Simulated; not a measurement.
# Sn4Sb4, a composed functional: a self-consistent calculation at fixed positions

Program: an electronic-structure code (development build), plane waves with its own PAW datasets. The cell is a crystal's, with a point defect. It was generated, and needn't be a real material.

## Input

Lengths are in Å, energies in eV and positions fractional. Keys for the starting density, mixing and convergence are left out.

```yaml
crystal:
  lattice:
    - [-3.034357, 3.046672, 6.137585]
    - [3.090746, -3.090391, 6.187639]
    - [3.060322, 3.066302, 0.003168]
  atoms:
    - { symbol: Sn, position: [0.996772, 0.997036, 0.002951] }
    - { symbol: Sn, position: [0.0011, 0.500344, 0.484844] }
    - { symbol: Sb, position: [0.489016, 0.007952, 0.487287] }
    - { symbol: Sn, position: [0.500075, 0.499537, 0.993608] }
    - { symbol: Sb, position: [0.253781, 0.248976, 0.991102] }
    - { symbol: Sb, position: [0.24589, 0.749596, 0.5124] }
    - { symbol: Sn, position: [0.751169, 0.252148, 0.502933] }
    - { symbol: Sb, position: [0.752769, 0.75355, 0.003794] }
kpoints:
  mp_grid: { grid: [3, 3, 4], shift: [0.5, 0.0, 0.0] }
magnetization:
  spin_polarized: false
scf:
  occupations: { method: fermi_dirac }
  lower_state_search: "off"
hamiltonian:
  pseudopotentials: { kind: paw }
  xc: { exchange: { rpbe: 0.76, pbe: 0.24 }, correlation: pbe }
basis:
  ecutwfc: 420
```

## Result

- Free energy: -50086.9554 eV per cell, -6260.8694 eV per atom (its zero depends on the PAW datasets)
- Energy extrapolated to zero smearing: -50086.8987 eV per cell
- Valence electrons: 116
- k-points at the start of the run: 19
- Spin: not polarised

Electrons near each atom are the smooth valence density's integral over a sphere (radii in Å: Sn 1.40, Sb 1.40). The spheres may overlap, only waves up to 11 Å⁻¹ are summed, and the values aren't ionic charges.

| Atom | Electrons |
|---|---|
| Sn 1 | 12.17 |
| Sn 2 | 12.17 |
| Sb 3 | 13.02 |
| Sn 4 | 12.16 |
| Sb 5 | 13.07 |
| Sb 6 | 13.05 |
| Sn 7 | 12.19 |
| Sb 8 | 13.05 |

Long-wave Fourier components of the smooth valence density, as its integral over the cell times exp(-iG·r), in electrons:

| h k l | d, Å | Re | Im |
|---|---|---|---|
| 0 1 0 | 7.130 | 1.09 | 0.49 |
| 1 0 0 | 7.053 | -0.55 | -1.67 |
| 1 1 0 | 6.162 | -1.86 | 1.21 |
| 1 -1 0 | 4.335 | 0.11 | -1.92 |
| 0 0 1 | 4.332 | 0.09 | -0.23 |
| 1 2 0 | 3.729 | -1.98 | 1.54 |
| 0 1 -1 | 3.704 | -0.49 | 0.35 |
| 0 1 1 | 3.701 | -0.17 | -0.60 |
| 2 1 0 | 3.696 | 1.39 | 0.80 |
| 1 0 1 | 3.696 | 1.77 | 1.10 |
| 1 0 -1 | 3.687 | -1.00 | 2.38 |
| 0 2 0 | 3.565 | -1.68 | -0.13 |
| 1 1 1 | 3.546 | -1.68 | 3.48 |
| 1 1 -1 | 3.542 | -1.64 | -1.55 |

This state isn't known to be the ground state.
